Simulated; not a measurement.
# Se3Li6YbCoGa5, PBE: a self-consistent calculation at fixed positions

Program: an electronic-structure code (development build), plane waves with its own PAW datasets. The cell is a stack of two films. It was generated, and needn't be a real material.

## Input

Lengths are in Å, energies in eV and positions fractional. Keys for the starting density, mixing and convergence are left out.

```yaml
crystal:
  lattice:
    - [4.094114, 0.000741, -0.010704]
    - [-0.000741, -4.072058, -0.007318]
    - [-0.04145, 0.028339, 15.783442]
  atoms:
    - { symbol: Se, position: [0.569936, 0.738765, 0.145729] }
    - { symbol: Se, position: [0.040373, 0.215426, 0.327794] }
    - { symbol: Se, position: [0.567788, 0.720847, 0.5119] }
    - { symbol: Li, position: [0.054492, 0.76253, 0.053843] }
    - { symbol: Li, position: [0.560954, 0.226409, 0.230174] }
    - { symbol: Li, position: [0.039583, 0.706209, 0.418912] }
    - { symbol: Li, position: [0.540589, 0.172512, 0.041571] }
    - { symbol: Li, position: [0.070156, 0.731461, 0.230574] }
    - { symbol: Li, position: [0.573822, 0.215104, 0.422065] }
    - { symbol: Yb, position: [0.332174, 0.626087, 0.743263] }
    - { symbol: Co, position: [0.341588, 0.612103, 0.944327] }
    - { symbol: Ga, position: [0.85032, 0.107758, 0.729494] }
    - { symbol: Ga, position: [0.34816, 0.118122, 0.866646] }
    - { symbol: Ga, position: [0.832136, 0.643892, 0.859833] }
    - { symbol: Ga, position: [0.350776, 0.158554, 0.607658] }
    - { symbol: Ga, position: [0.858495, 0.589834, 0.60968] }
kpoints:
  mp_grid: { grid: [5, 5, 2], shift: [0.5, 0.0, 0.5] }
magnetization:
  spin_polarized: false
scf:
  occupations: { method: fermi_dirac }
  lower_state_search: "off"
hamiltonian:
  pseudopotentials: { kind: paw }
  xc: pbe
basis:
  ecutwfc: 420
```

## Result

- Free energy: -55478.3940 eV per cell, -3467.3996 eV per atom (its zero depends on the PAW datasets)
- Energy extrapolated to zero smearing: -55478.2925 eV per cell
- Valence electrons: 172
- k-points at the start of the run: 25
- Spin: not polarised

Electrons near each atom are the smooth valence density's integral over a sphere (radii in Å: Se 1.40, Li 1.40, Yb 1.40, Co 1.39, Ga 1.40). The spheres may overlap, only waves up to 11 Å⁻¹ are summed, and the values aren't ionic charges.

| Atom | Electrons |
|---|---|
| Se 1 | 15.19 |
| Se 2 | 15.17 |
| Se 3 | 15.55 |
| Li 4 | 2.97 |
| Li 5 | 2.99 |
| Li 6 | 2.98 |
| Li 7 | 2.79 |
| Li 8 | 2.98 |
| Li 9 | 2.99 |
| Yb 10 | 22.34 |
| Co 11 | 16.69 |
| Ga 12 | 12.14 |
| Ga 13 | 12.18 |
| Ga 14 | 12.18 |
| Ga 15 | 12.12 |
| Ga 16 | 12.65 |

Long-wave Fourier components of the smooth valence density, as its integral over the cell times exp(-iG·r), in electrons:

| h k l | d, Å | Re | Im |
|---|---|---|---|
| 0 0 1 | 15.783 | -2.30 | 42.0 |
| 0 0 2 | 7.892 | -15.7 | 1.65 |
| 0 0 3 | 5.261 | -5.74 | 9.49 |
| 1 0 0 | 4.094 | -22.3 | -12.3 |
| 0 1 0 | 4.072 | -17.5 | 27.4 |
| 1 0 -1 | 3.968 | -23.1 | -3.32 |
| 1 0 1 | 3.958 | 2.51 | -21.1 |
| 0 1 -1 | 3.946 | 5.33 | 25.8 |
| 0 0 4 | 3.946 | -8.68 | 1.04 |
| 0 1 1 | 3.939 | -16.5 | 0.80 |
| 1 0 -2 | 3.642 | -33.0 | -11.5 |
| 1 0 2 | 3.626 | -2.42 | 18.9 |
| 0 1 -2 | 3.624 | -19.1 | 14.4 |
| 0 1 2 | 3.613 | 8.13 | 12.8 |

This state isn't known to be the ground state.
